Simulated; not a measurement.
# PrB2Rh3, RPBE: a self-consistent calculation at fixed positions

Program: an electronic-structure code (development build), plane waves with its own PAW datasets. The cell is a known structure type with other elements put in, then strained and with its atoms displaced. It was generated, and needn't be a real material.

## Input

Lengths are in Å, energies in eV and positions fractional. Keys for the starting density, mixing and convergence are left out.

```yaml
crystal:
  lattice:
    - [5.34694, -0.042132, -0.123393]
    - [-2.709958, 4.491458, 0.087837]
    - [-0.073918, 0.018081, 3.069929]
  atoms:
    - { symbol: Pr, position: [0.041307, 0.010623, 0.006256] }
    - { symbol: B, position: [0.317691, 0.613515, 0.085779] }
    - { symbol: B, position: [0.669318, 0.337324, 0.02104] }
    - { symbol: Rh, position: [0.448727, 0.982698, 0.521116] }
    - { symbol: Rh, position: [0.545031, 0.541157, 0.494738] }
    - { symbol: Rh, position: [0.004111, 0.502892, 0.521543] }
kpoints:
  mp_grid: { grid: [4, 4, 6], shift: [0.0, 0.0, 0.5] }
magnetization:
  spin_polarized: false
scf:
  occupations: { method: fermi_dirac }
  lower_state_search: "off"
hamiltonian:
  pseudopotentials: { kind: paw }
  xc: rpbe
basis:
  ecutwfc: 420
```

## Result

- Free energy: -26491.0489 eV per cell, -4415.1748 eV per atom (its zero depends on the PAW datasets)
- Energy extrapolated to zero smearing: -26490.8698 eV per cell
- Valence electrons: 70
- k-points at the start of the run: 48
- Spin: not polarised

Electrons near each atom are the smooth valence density's integral over a sphere (radii in Å: Pr 1.40, B 1.15, Rh 1.40). The spheres may overlap, only waves up to 11 Å⁻¹ are summed, and the values aren't ionic charges.

| Atom | Electrons |
|---|---|
| Pr 1 | 10.77 |
| B 2 | 3.44 |
| B 3 | 3.14 |
| Rh 4 | 16.87 |
| Rh 5 | 17.01 |
| Rh 6 | 17.01 |

Long-wave Fourier components of the smooth valence density, as the integral over the cell of the density times exp(-iG·r), in electrons:

| h k l | d, Å | Re | Im |
|---|---|---|---|
| 1 -1 0 | 4.617 | -6.50 | -4.69 |
| 1 0 0 | 4.554 | -5.94 | -3.23 |
| 0 1 0 | 4.470 | -7.32 | 4.23 |
| 0 0 1 | 3.067 | -24.1 | 1.32 |
| 2 -1 0 | 2.671 | -4.28 | 5.94 |
| 1 -2 0 | 2.620 | -2.84 | -4.27 |
| 1 -1 -1 | 2.611 | 12.0 | 3.98 |
| 1 0 -1 | 2.586 | 11.7 | -1.01 |
| 1 1 0 | 2.585 | -3.76 | -9.25 |
| 0 1 1 | 2.542 | 12.0 | -3.43 |
| 0 1 -1 | 2.516 | 11.6 | -4.61 |
| 1 0 1 | 2.505 | 11.4 | 0.13 |
| 1 -1 1 | 2.502 | 12.5 | -1.40 |
| 2 -2 0 | 2.309 | 25.8 | 1.80 |

This state isn't known to be the ground state. Spin polarisation was switched off, and a magnetic state may lie much lower.
